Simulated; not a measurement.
# Tl4Cd2Ge2Se8, PBE: a self-consistent calculation at fixed positions

Program: an electronic-structure code (development build), plane waves with its own PAW datasets. The cell is a slab in vacuum. It was generated, and needn't be a real material.

## Input

Lengths are in Å, energies in eV and positions fractional. Keys for the starting density, mixing and convergence are left out.

```yaml
crystal:
  lattice:
    - [6.324417, 0.0, 0.0]
    - [-2.953508, 5.563819, 0.0]
    - [0.0, 0.0, 18.161877]
  atoms:
    - { symbol: Tl, position: [0.129725, 0.621958, 0.120033] }
    - { symbol: Tl, position: [0.668723, 0.196046, 0.414937] }
    - { symbol: Tl, position: [0.683106, 0.184544, 0.09494] }
    - { symbol: Tl, position: [0.122035, 0.646361, 0.389437] }
    - { symbol: Cd, position: [0.872041, 0.898021, 0.251295] }
    - { symbol: Cd, position: [0.317227, 0.35431, 0.536162] }
    - { symbol: Ge, position: [0.415272, 0.388796, 0.241754] }
    - { symbol: Ge, position: [0.769109, 0.826367, 0.551294] }
    - { symbol: Se, position: [0.653323, 0.692197, 0.042268] }
    - { symbol: Se, position: [0.128251, 0.179462, 0.347673] }
    - { symbol: Se, position: [0.432334, 0.818627, 0.247869] }
    - { symbol: Se, position: [0.881116, 0.296118, 0.544856] }
    - { symbol: Se, position: [0.102402, 0.159228, 0.145518] }
    - { symbol: Se, position: [0.653192, 0.665245, 0.442058] }
    - { symbol: Se, position: [0.822324, 0.540383, 0.245064] }
    - { symbol: Se, position: [0.237792, 0.887143, 0.565715] }
kpoints:
  mp_grid: { grid: [3, 3, 1], shift: [0.5, 0.5, 0.0] }
magnetization:
  spin_polarized: false
scf:
  occupations: { method: fermi_dirac }
  lower_state_search: "off"
hamiltonian:
  pseudopotentials: { kind: paw }
  xc: pbe
basis:
  ecutwfc: 420
```

## Result

- Free energy: -114626.8620 eV per cell, -7164.1789 eV per atom (its zero depends on the PAW datasets)
- Energy extrapolated to zero smearing: -114626.7093 eV per cell
- Valence electrons: 248
- k-points at the start of the run: 5
- Spin: not polarised

Electrons near each atom are the smooth valence density's integral over a sphere (radii in Å: Tl 1.40, Cd 1.40, Ge 1.40, Se 1.40). The spheres may overlap, only waves up to 11 Å⁻¹ are summed, and the values aren't ionic charges.

| Atom | Electrons |
|---|---|
| Tl 1 | 11.24 |
| Tl 2 | 11.30 |
| Tl 3 | 11.19 |
| Tl 4 | 11.24 |
| Cd 5 | 19.32 |
| Cd 6 | 18.65 |
| Ge 7 | 12.91 |
| Ge 8 | 12.84 |
| Se 9 | 14.66 |
| Se 10 | 15.04 |
| Se 11 | 15.00 |
| Se 12 | 14.96 |
| Se 13 | 15.04 |
| Se 14 | 15.16 |
| Se 15 | 15.50 |
| Se 16 | 14.76 |

Long-wave Fourier components of the smooth valence density, as its integral over the cell times exp(-iG·r), in electrons:

| h k l | d, Å | Re | Im |
|---|---|---|---|
| 0 0 1 | 18.162 | -60.6 | -111 |
| 0 0 2 | 9.081 | 16.8 | -36.7 |
| 0 0 3 | 6.054 | -38.0 | 32.9 |
| 1 0 0 | 5.586 | 11.0 | 13.3 |
| 0 1 0 | 5.564 | -6.07 | 8.65 |
| 1 -1 0 | 5.409 | 36.3 | 11.2 |
| 1 0 1 | 5.339 | 3.50 | -0.64 |
| 1 0 -1 | 5.339 | -12.8 | 18.0 |
| 0 1 1 | 5.320 | 7.38 | 12.1 |
| 0 1 -1 | 5.320 | -5.66 | 4.95 |
| 1 -1 1 | 5.184 | -2.67 | -19.1 |
| 1 -1 -1 | 5.184 | -10.2 | 20.9 |
| 1 0 2 | 4.758 | -16.5 | 4.53 |
| 1 0 -2 | 4.758 | -6.68 | 16.2 |

This state isn't known to be the ground state.
